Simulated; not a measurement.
# Zn3Pt2Tm, PBE: a self-consistent calculation at fixed positions

Program: an electronic-structure code (development build), plane waves with its own PAW datasets. The cell is a known structure type with other elements put in, then strained and with its atoms displaced. It was generated, and needn't be a real material.

## Input

Lengths are in Å, energies in eV and positions fractional. Keys for the starting density, mixing and convergence are left out.

```yaml
crystal:
  lattice:
    - [2.566007, 4.465077, 0.011238]
    - [-2.553992, 4.45814, 0.007097]
    - [0.003306, 0.00845, 4.085145]
  atoms:
    - { symbol: Zn, position: [0.501416, 0.495242, 0.502767] }
    - { symbol: Zn, position: [0.508507, 0.000186, 0.499466] }
    - { symbol: Zn, position: [0.005225, 0.493321, 0.503825] }
    - { symbol: Pt, position: [0.339154, 0.333377, 0.988683] }
    - { symbol: Pt, position: [0.660509, 0.666465, 0.995277] }
    - { symbol: Tm, position: [0.002562, 0.995456, 0.010545] }
kpoints:
  mp_grid: { grid: [4, 4, 5], shift: [0.5, 0.0, 0.0] }
magnetization:
  spin_polarized: false
scf:
  occupations: { method: fermi_dirac }
  lower_state_search: "off"
hamiltonian:
  pseudopotentials: { kind: paw }
  xc: pbe
basis:
  ecutwfc: 420
```

## Result

- Free energy: -47917.8876 eV per cell, -7986.3146 eV per atom (its zero depends on the PAW datasets)
- Energy extrapolated to zero smearing: -47917.6640 eV per cell
- Valence electrons: 95
- k-points at the start of the run: 40
- Spin: not polarised

Electrons near each atom are the smooth valence density's integral over a sphere (radii in Å: Zn 1.40, Pt 1.40, Tm 1.40). The spheres may overlap, only waves up to 11 Å⁻¹ are summed, and the values aren't ionic charges.

| Atom | Electrons |
|---|---|
| Zn 1 | 11.89 |
| Zn 2 | 11.86 |
| Zn 3 | 11.82 |
| Pt 4 | 17.28 |
| Pt 5 | 17.27 |
| Tm 6 | 20.99 |

Long-wave Fourier components of the smooth valence density, as its integral over the cell times exp(-iG·r), in electrons:

| h k l | d, Å | Re | Im |
|---|---|---|---|
| 1 1 0 | 4.462 | -4.43 | 0.88 |
| 1 0 0 | 4.446 | -6.30 | -0.02 |
| 0 1 0 | 4.436 | -5.39 | -0.20 |
| 0 0 1 | 4.085 | 16.4 | 0.54 |
| 1 1 1 | 3.019 | 13.7 | -2.00 |
| 1 0 1 | 3.013 | 13.1 | -2.05 |
| 1 1 -1 | 3.007 | 14.5 | 1.19 |
| 0 1 1 | 3.006 | 13.8 | -0.89 |
| 0 1 -1 | 3.004 | 12.9 | 3.06 |
| 1 0 -1 | 3.003 | 12.3 | 1.05 |
| 2 1 0 | 2.575 | 24.9 | -0.74 |
| 1 2 0 | 2.569 | 24.9 | 1.05 |
| 1 -1 0 | 2.560 | 24.8 | 0.06 |
| 2 2 0 | 2.231 | 24.9 | -0.05 |

This state isn't known to be the ground state.
